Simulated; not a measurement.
# Sn2Zr6, r2SCAN: a self-consistent calculation at fixed positions

Program: an electronic-structure code (development build), plane waves with its own PAW datasets. The cell is a known structure type with other elements put in, at an estimated volume, with no exact symmetry. It was generated, and needn't be a real material.

## Input

Lengths are in Å, energies in eV and positions fractional. Keys for the starting density, mixing and convergence are left out.

```yaml
crystal:
  lattice:
    - [5.60216731, 0.13513558, -0.04948989]
    - [0.13513558, 5.77511313, -0.12998629]
    - [-0.04948989, -0.12998629, 5.50909392]
  atoms:
    - { symbol: Sn, position: [0.001836, 0.00385, 0.996059] }
    - { symbol: Sn, position: [0.49496, 0.483565, 0.518967] }
    - { symbol: Zr, position: [0.250207, 0.997963, 0.507375] }
    - { symbol: Zr, position: [0.487598, 0.73818, 0.980079] }
    - { symbol: Zr, position: [0.739842, 0.007634, 0.502636] }
    - { symbol: Zr, position: [0.500614, 0.256882, 0.004375] }
    - { symbol: Zr, position: [0.011874, 0.504428, 0.746399] }
    - { symbol: Zr, position: [0.973636, 0.481904, 0.23748] }
kpoints:
  mp_grid: { grid: [3, 3, 3], shift: [0.5, 0.0, 0.0] }
magnetization:
  spin_polarized: false
scf:
  occupations: { method: fermi_dirac }
  lower_state_search: "off"
hamiltonian:
  pseudopotentials: { kind: paw }
  xc: r2scan
basis:
  ecutwfc: 500
```

## Result

- Free energy: -37250.2603 eV per cell, -4656.2825 eV per atom (its zero depends on the PAW datasets)
- Energy extrapolated to zero smearing: -37250.0937 eV per cell
- Valence electrons: 100
- k-points at the start of the run: 14
- Spin: not polarised

Electrons near each atom are the smooth valence density's integral over a sphere (radii in Å: Sn 1.40, Zr 1.40). The spheres may overlap, only waves up to 11 Å⁻¹ are summed, and the values aren't ionic charges.

| Atom | Electrons |
|---|---|
| Sn 1 | 12.45 |
| Sn 2 | 12.49 |
| Zr 3 | 10.10 |
| Zr 4 | 10.08 |
| Zr 5 | 10.10 |
| Zr 6 | 10.09 |
| Zr 7 | 10.14 |
| Zr 8 | 10.11 |

Long-wave Fourier components of the smooth valence density, as its integral over the cell times exp(-iG·r), in electrons:

| h k l | d, Å | Re | Im |
|---|---|---|---|
| 0 1 0 | 5.766 | -1.03 | -2.73 |
| 1 0 0 | 5.597 | -0.74 | -0.37 |
| 0 0 1 | 5.504 | 0.56 | 3.27 |
| 1 1 0 | 4.114 | 6.28 | -0.29 |
| 0 1 -1 | 4.075 | 5.19 | 1.53 |
| 1 0 -1 | 3.957 | 3.16 | 1.36 |
| 1 -1 0 | 3.925 | 3.71 | -0.68 |
| 0 1 1 | 3.894 | 0.85 | 0.32 |
| 1 0 1 | 3.893 | 7.61 | -1.85 |
| 1 1 -1 | 3.367 | 2.61 | -2.71 |
| 1 1 1 | 3.227 | -0.32 | -0.40 |
| 1 -1 1 | 3.226 | -0.60 | 1.87 |
| 1 -1 -1 | 3.167 | 2.08 | -0.51 |
| 0 2 0 | 2.883 | 27.1 | 1.44 |

This state isn't known to be the ground state.
